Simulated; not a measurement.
# O3, PBE: a self-consistent calculation at fixed positions

Program: an electronic-structure code (development build), plane waves with its own PAW datasets. The cell is a crystal's, with a point defect. It was generated, and needn't be a real material.

## Input

Lengths are in Å, energies in eV and positions fractional. Keys for the starting density, mixing and convergence are left out.

```yaml
crystal:
  lattice:
    - [3.633245, 0.012849, -0.007152]
    - [0.012849, 3.634848, -0.003721]
    - [-0.007152, -0.003721, 3.626871]
  atoms:
    - { symbol: O, position: [0.512955, 0.999669, 0.998095] }
    - { symbol: O, position: [0.979602, 0.494879, 0.026416] }
    - { symbol: O, position: [0.009681, 0.962315, 0.505392] }
kpoints:
  mp_grid: { grid: [5, 5, 5], shift: [0.0, 0.5, 0.0] }
magnetization:
  spin_polarized: false
scf:
  occupations: { method: fermi_dirac, width: 0.0327 }
hamiltonian:
  pseudopotentials: { kind: paw }
  xc: pbe
basis:
  ecutwfc: 420
```

## Result

- Free energy: -1685.6477 eV per cell, -561.8826 eV per atom (its zero depends on the PAW datasets)
- Energy extrapolated to zero smearing: -1685.6383 eV per cell
- Valence electrons: 18
- k-points at the start of the run: 63
- Spin: not polarised

Electrons near each atom are the smooth valence density's integral over a sphere (radii in Å: O 0.95). The spheres may overlap, only waves up to 11 Å⁻¹ are summed, and the values aren't ionic charges.

| Atom | Electrons |
|---|---|
| O 1 | 4.98 |
| O 2 | 4.98 |
| O 3 | 4.97 |

Long-wave Fourier components of the smooth valence density, as its integral over the cell times exp(-iG·r), in electrons:

| h k l | d, Å | Re | Im |
|---|---|---|---|
| 0 1 0 | 3.635 | 4.48 | 0.95 |
| 1 0 0 | 3.633 | 4.57 | 0.69 |
| 0 0 1 | 3.627 | 4.54 | -0.55 |
| 1 1 0 | 2.579 | -3.71 | 0.35 |
| 1 0 -1 | 2.572 | -3.84 | 1.51 |
| 0 1 -1 | 2.570 | -3.49 | -1.74 |
| 0 1 1 | 2.565 | -3.60 | -0.20 |
| 1 0 1 | 2.562 | -3.67 | 0.47 |
| 1 -1 0 | 2.561 | -3.82 | -1.12 |
| 1 1 -1 | 2.106 | -8.69 | -1.31 |
| 1 1 1 | 2.098 | -8.87 | -0.21 |
| 1 -1 -1 | 2.093 | -8.65 | 0.29 |
| 1 -1 1 | 2.091 | -8.67 | 1.38 |
| 0 2 0 | 1.817 | 7.02 | 1.27 |

This state isn't known to be the ground state.
